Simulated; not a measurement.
# Bi4Mg4Ba2, r2SCAN: a self-consistent calculation at fixed positions

Program: an electronic-structure code (development build), plane waves with its own PAW datasets. The cell is strained, with displaced atoms. It was generated, and needn't be a real material.

## Input

Lengths are in Å, energies in eV and positions fractional. Keys for the starting density, mixing and convergence are left out.

```yaml
crystal:
  lattice:
    - [7.779967, 4.334818, -0.071609]
    - [-2.49036, 4.156481, -0.159551]
    - [0.074371, -0.268668, 8.607379]
  atoms:
    - { symbol: Bi, position: [0.164099, 0.584719, 0.25991] }
    - { symbol: Bi, position: [0.674977, 0.028354, 0.285319] }
    - { symbol: Bi, position: [0.374307, 0.04162, 0.722379] }
    - { symbol: Bi, position: [0.854305, 0.563664, 0.69376] }
    - { symbol: Mg, position: [0.175827, 0.543213, 0.583272] }
    - { symbol: Mg, position: [0.661437, 0.013959, 0.603901] }
    - { symbol: Mg, position: [0.364259, 0.980558, 0.361191] }
    - { symbol: Mg, position: [0.802333, 0.437947, 0.352095] }
    - { symbol: Ba, position: [0.983658, 0.93386, 0.0205] }
    - { symbol: Ba, position: [0.514662, 0.524867, 0.932987] }
kpoints:
  mp_grid: { grid: [2, 4, 2], shift: [0.5, 0.0, 0.0] }
magnetization:
  spin_polarized: false
scf:
  occupations: { method: fermi_dirac, width: 0.0124 }
  lower_state_search: "off"
hamiltonian:
  pseudopotentials: { kind: paw }
  xc: r2scan
basis:
  ecutwfc: 500
```

## Result

- Free energy: -69283.3352 eV per cell, -6928.3335 eV per atom (its zero depends on the PAW datasets)
- Energy extrapolated to zero smearing: -69283.3352 eV per cell
- Valence electrons: 120
- k-points at the start of the run: 8
- Spin: not polarised

Electrons near each atom are the smooth valence density's integral over a sphere (radii in Å: Bi 1.40, Mg 1.40, Ba 1.40). The spheres may overlap, only waves up to 11 Å⁻¹ are summed, and the values aren't ionic charges.

| Atom | Electrons |
|---|---|
| Bi 1 | 13.05 |
| Bi 2 | 13.20 |
| Bi 3 | 13.07 |
| Bi 4 | 13.00 |
| Mg 5 | 8.73 |
| Mg 6 | 8.90 |
| Mg 7 | 8.81 |
| Mg 8 | 9.09 |
| Ba 9 | 7.34 |
| Ba 10 | 7.36 |

Long-wave Fourier components of the smooth valence density, as the integral over the cell of the density times exp(-iG·r), in electrons:

| h k l | d, Å | Re | Im |
|---|---|---|---|
| 1 0 0 | 8.901 | -4.37 | 4.67 |
| 0 0 1 | 8.593 | -22.2 | -2.60 |
| 1 0 -1 | 6.237 | 2.26 | 2.81 |
| 1 0 1 | 6.128 | 2.90 | -7.35 |
| 0 1 0 | 4.836 | 2.38 | 8.17 |
| 2 0 0 | 4.450 | -19.5 | 2.38 |
| 0 1 -1 | 4.335 | -0.47 | 4.26 |
| 1 -1 0 | 4.308 | -35.0 | -6.47 |
| 0 0 2 | 4.296 | -27.6 | -1.09 |
| 1 1 0 | 4.193 | -20.8 | 12.1 |
| 0 1 1 | 4.102 | -0.50 | -0.19 |
| 2 0 -1 | 3.981 | 42.4 | -10.4 |
| 1 -1 1 | 3.929 | 43.2 | 10.6 |
| 2 0 1 | 3.924 | 4.35 | 11.4 |

This state isn't known to be the ground state.
